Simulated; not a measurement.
# Sr4Pd4In2, r2SCAN: a self-consistent calculation at fixed positions

Program: an electronic-structure code (development build), plane waves with its own PAW datasets. The cell is strained, with displaced atoms. It was generated, and needn't be a real material.

## Input

Lengths are in Å, energies in eV and positions fractional. Keys for the starting density, mixing and convergence are left out.

```yaml
crystal:
  lattice:
    - [-0.055726, 6.266449, 0.021705]
    - [5.35759, -3.181642, 0.063433]
    - [1.882329, -0.047163, -7.824104]
  atoms:
    - { symbol: Sr, position: [0.454228, 0.763919, 0.637768] }
    - { symbol: Sr, position: [0.738505, 0.243883, 0.853427] }
    - { symbol: Sr, position: [0.53129, 0.326268, 0.351787] }
    - { symbol: Sr, position: [0.19003, 0.71932, 0.141924] }
    - { symbol: Pd, position: [0.1992, 0.256716, 0.017067] }
    - { symbol: Pd, position: [0.918643, 0.672069, 0.478388] }
    - { symbol: Pd, position: [0.748062, 0.729055, 0.960708] }
    - { symbol: Pd, position: [0.03444, 0.250705, 0.507523] }
    - { symbol: In, position: [0.159227, 0.053293, 0.710911] }
    - { symbol: In, position: [0.847548, 0.012707, 0.237376] }
kpoints:
  mp_grid: { grid: [4, 4, 3], shift: [0.5, 0.0, 0.5] }
magnetization:
  spin_polarized: false
scf:
  occupations: { method: fermi_dirac, width: 0.1467 }
  lower_state_search: "off"
hamiltonian:
  pseudopotentials: { kind: paw }
  xc: r2scan
basis:
  ecutwfc: 500
```

## Result

- Free energy: -53391.5549 eV per cell, -5339.1555 eV per atom (its zero depends on the PAW datasets)
- Energy extrapolated to zero smearing: -53391.3831 eV per cell
- Valence electrons: 138
- k-points at the start of the run: 24
- Spin: not polarised

Electrons near each atom are the smooth valence density's integral over a sphere (radii in Å: Sr 1.40, Pd 1.40, In 1.40). The spheres may overlap, only waves up to 11 Å⁻¹ are summed, and the values aren't ionic charges.

| Atom | Electrons |
|---|---|
| Sr 1 | 8.03 |
| Sr 2 | 8.04 |
| Sr 3 | 8.12 |
| Sr 4 | 8.03 |
| Pd 5 | 17.33 |
| Pd 6 | 17.29 |
| Pd 7 | 17.22 |
| Pd 8 | 17.51 |
| In 9 | 11.80 |
| In 10 | 11.64 |

Long-wave Fourier components of the smooth valence density, as its integral over the cell times exp(-iG·r), in electrons:

| h k l | d, Å | Re | Im |
|---|---|---|---|
| 0 0 1 | 7.849 | -2.48 | 0.31 |
| 1 -1 0 | 5.404 | 32.5 | 4.11 |
| 1 0 0 | 5.329 | 33.5 | 4.71 |
| 0 1 0 | 5.199 | 6.60 | -5.64 |
| 0 1 1 | 4.854 | 4.24 | 5.53 |
| 1 -1 -1 | 4.726 | 13.4 | 3.70 |
| 1 0 1 | 4.645 | -9.70 | -4.43 |
| 1 -1 1 | 4.219 | 17.5 | 5.93 |
| 1 0 -1 | 4.206 | -18.8 | 3.49 |
| 0 1 -1 | 3.952 | 3.36 | -2.15 |
| 0 0 2 | 3.925 | 30.2 | -0.06 |
| 0 1 2 | 3.528 | -17.3 | -8.45 |
| 1 -1 -2 | 3.376 | 4.24 | -1.16 |
| 1 0 2 | 3.334 | -4.80 | -2.45 |

This state isn't known to be the ground state.
